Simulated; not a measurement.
# Ge8K4Li4, PBE: a self-consistent calculation at fixed positions

Program: an electronic-structure code (development build), plane waves with its own PAW datasets. The cell is a known structure type with other elements put in, then strained and with its atoms displaced. It was generated, and needn't be a real material.

## Input

Lengths are in Å, energies in eV and positions fractional. Keys for the starting density, mixing and convergence are left out.

```yaml
crystal:
  lattice:
    - [8.072672, -0.032301, 0.113244]
    - [-0.015895, 3.959127, -0.051861]
    - [0.154432, -0.143716, 11.214749]
  atoms:
    - { symbol: Ge, position: [0.211588, 0.25126, 0.066163] }
    - { symbol: Ge, position: [0.26224, 0.751281, 0.585137] }
    - { symbol: Ge, position: [0.71039, 0.240924, 0.422476] }
    - { symbol: Ge, position: [0.734145, 0.776016, 0.922996] }
    - { symbol: Ge, position: [0.169617, 0.24125, 0.655268] }
    - { symbol: Ge, position: [0.338262, 0.718749, 0.160094] }
    - { symbol: Ge, position: [0.664878, 0.220476, 0.804651] }
    - { symbol: Ge, position: [0.863983, 0.755596, 0.327133] }
    - { symbol: K, position: [0.126588, 0.278787, 0.376122] }
    - { symbol: K, position: [0.377352, 0.860478, 0.870577] }
    - { symbol: K, position: [0.631417, 0.304866, 0.129795] }
    - { symbol: K, position: [0.850472, 0.735807, 0.65068] }
    - { symbol: Li, position: [0.487223, 0.293844, 0.609825] }
    - { symbol: Li, position: [0.001252, 0.779472, 0.127672] }
    - { symbol: Li, position: [0.000431, 0.291854, 0.888448] }
    - { symbol: Li, position: [0.528193, 0.787034, 0.387022] }
kpoints:
  mp_grid: { grid: [3, 5, 2], shift: [0.0, 0.0, 0.5] }
magnetization:
  spin_polarized: false
scf:
  occupations: { method: fermi_dirac }
  lower_state_search: "off"
hamiltonian:
  pseudopotentials: { kind: paw }
  xc: pbe
basis:
  ecutwfc: 420
```

## Result

- Free energy: -41329.3518 eV per cell, -2583.0845 eV per atom (its zero depends on the PAW datasets)
- Energy extrapolated to zero smearing: -41329.2643 eV per cell
- Valence electrons: 160
- k-points at the start of the run: 15
- Spin: not polarised

Electrons near each atom are the smooth valence density's integral over a sphere (radii in Å: Ge 1.40, K 1.40, Li 1.40). The spheres may overlap, only waves up to 11 Å⁻¹ are summed, and the values aren't ionic charges.

| Atom | Electrons |
|---|---|
| Ge 1 | 13.00 |
| Ge 2 | 13.18 |
| Ge 3 | 12.94 |
| Ge 4 | 12.99 |
| Ge 5 | 13.21 |
| Ge 6 | 12.93 |
| Ge 7 | 13.05 |
| Ge 8 | 12.92 |
| K 9 | 7.93 |
| K 10 | 7.95 |
| K 11 | 7.94 |
| K 12 | 7.94 |
| Li 13 | 2.79 |
| Li 14 | 2.74 |
| Li 15 | 2.56 |
| Li 16 | 2.75 |

Long-wave Fourier components of the smooth valence density, as its integral over the cell times exp(-iG·r), in electrons:

| h k l | d, Å | Re | Im |
|---|---|---|---|
| 0 0 1 | 11.209 | -0.88 | 2.58 |
| 1 0 0 | 8.070 | -1.87 | -0.15 |
| 1 0 1 | 6.637 | -15.0 | -4.31 |
| 1 0 -1 | 6.465 | -13.1 | 3.92 |
| 0 0 2 | 5.604 | -0.06 | -3.85 |
| 1 0 2 | 4.664 | -52.3 | -7.98 |
| 1 0 -2 | 4.545 | 49.7 | -5.72 |
| 2 0 0 | 4.035 | -53.4 | -10.0 |
| 0 1 0 | 3.958 | 3.32 | -1.14 |
| 2 0 1 | 3.830 | 11.6 | -7.54 |
| 2 0 -1 | 3.764 | -11.8 | 7.41 |
| 0 1 -1 | 3.763 | -4.52 | -4.93 |
| 0 0 3 | 3.736 | 5.48 | -4.91 |
| 0 1 1 | 3.702 | 8.82 | 10.5 |

This state isn't known to be the ground state.
